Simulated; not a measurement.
# NbO6HCaZr, r2SCAN: a self-consistent calculation at fixed positions

Program: an electronic-structure code (development build), plane waves with its own PAW datasets. The cell is a stack of two films. It was generated, and needn't be a real material.

## Input

Lengths are in Å, energies in eV and positions fractional. Keys for the starting density, mixing and convergence are left out.

```yaml
crystal:
  lattice:
    - [3.485514, -0.011467, -0.018811]
    - [0.011467, -3.599679, 0.074207]
    - [-0.04149, -0.163669, 8.093194]
  atoms:
    - { symbol: Nb, position: [0.031752, 0.399357, 0.266188], spin: 1.0 }
    - { symbol: O, position: [0.951693, 0.818049, 0.097096] }
    - { symbol: O, position: [0.482023, 0.914628, 0.280421] }
    - { symbol: O, position: [0.497764, 0.433667, 0.082751] }
    - { symbol: H, position: [0.52599, 0.879488, 0.095767] }
    - { symbol: Ca, position: [0.487664, 0.284128, 0.847147] }
    - { symbol: Zr, position: [0.954356, 0.813653, 0.53668] }
    - { symbol: O, position: [0.92175, 0.816503, 0.846441] }
    - { symbol: O, position: [0.97139, 0.34773, 0.54621] }
    - { symbol: O, position: [0.436763, 0.878886, 0.571325] }
kpoints:
  mp_grid: { grid: [5, 5, 3], shift: [0.5, 0.0, 0.5] }
magnetization:
  spin_polarized: true
scf:
  occupations: { method: fermi_dirac }
hamiltonian:
  pseudopotentials: { kind: paw }
  xc: r2scan
basis:
  ecutwfc: 500
```

## Result

- Free energy: -14003.6502 eV per cell, -1400.3650 eV per atom (its zero depends on the PAW datasets)
- Energy extrapolated to zero smearing: -14003.6228 eV per cell
- Valence electrons: 72
- k-points at the start of the run: 38
- Spin: collinear
- Total spin moment of the cell: about 0.0 μB

Electrons near each atom are the smooth valence density's integral over a sphere (radii in Å: Nb 1.40, O 0.95, H 0.66, Ca 1.40, Zr 1.40). The spheres may overlap, only waves up to 11 Å⁻¹ are summed, and the values aren't ionic charges. The spin moments are the program's own, from other spheres that don't overlap.

| Atom | Electrons | Spin moment, μB |
|---|---|---|
| Nb 1 | 11.20 | 0.34 |
| O 2 | 5.60 | -0.22 |
| O 3 | 5.62 | -0.03 |
| O 4 | 5.69 | -0.05 |
| H 5 | 0.48 | 0.01 |
| Ca 6 | 8.73 | 0.00 |
| Zr 7 | 12.58 | 0.02 |
| O 8 | 5.57 | -0.36 |
| O 9 | 6.14 | 0.00 |
| O 10 | 6.12 | -0.02 |

Long-wave Fourier components of the smooth valence density, as its integral over the cell times exp(-iG·r), in electrons:

| h k l | d, Å | Re | Im |
|---|---|---|---|
| 0 0 1 | 8.088 | -4.41 | -5.08 |
| 0 0 2 | 4.044 | 1.90 | -5.28 |
| 0 1 0 | 3.597 | 0.06 | 5.00 |
| 1 0 0 | 3.485 | 6.72 | 2.09 |
| 0 1 1 | 3.338 | -5.37 | 0.49 |
| 0 1 -1 | 3.238 | -4.02 | -8.41 |
| 1 0 -1 | 3.213 | -5.85 | 4.47 |
| 1 0 1 | 3.188 | -10.6 | -1.53 |
| 0 1 2 | 2.744 | 7.58 | 6.04 |
| 0 0 3 | 2.696 | -14.2 | 13.6 |
| 1 0 -2 | 2.654 | 3.35 | 5.10 |
| 0 1 -2 | 2.635 | -4.28 | 5.08 |
| 1 0 2 | 2.626 | 2.99 | -0.40 |
| 1 1 0 | 2.512 | -6.71 | 6.73 |

This state isn't known to be the ground state.
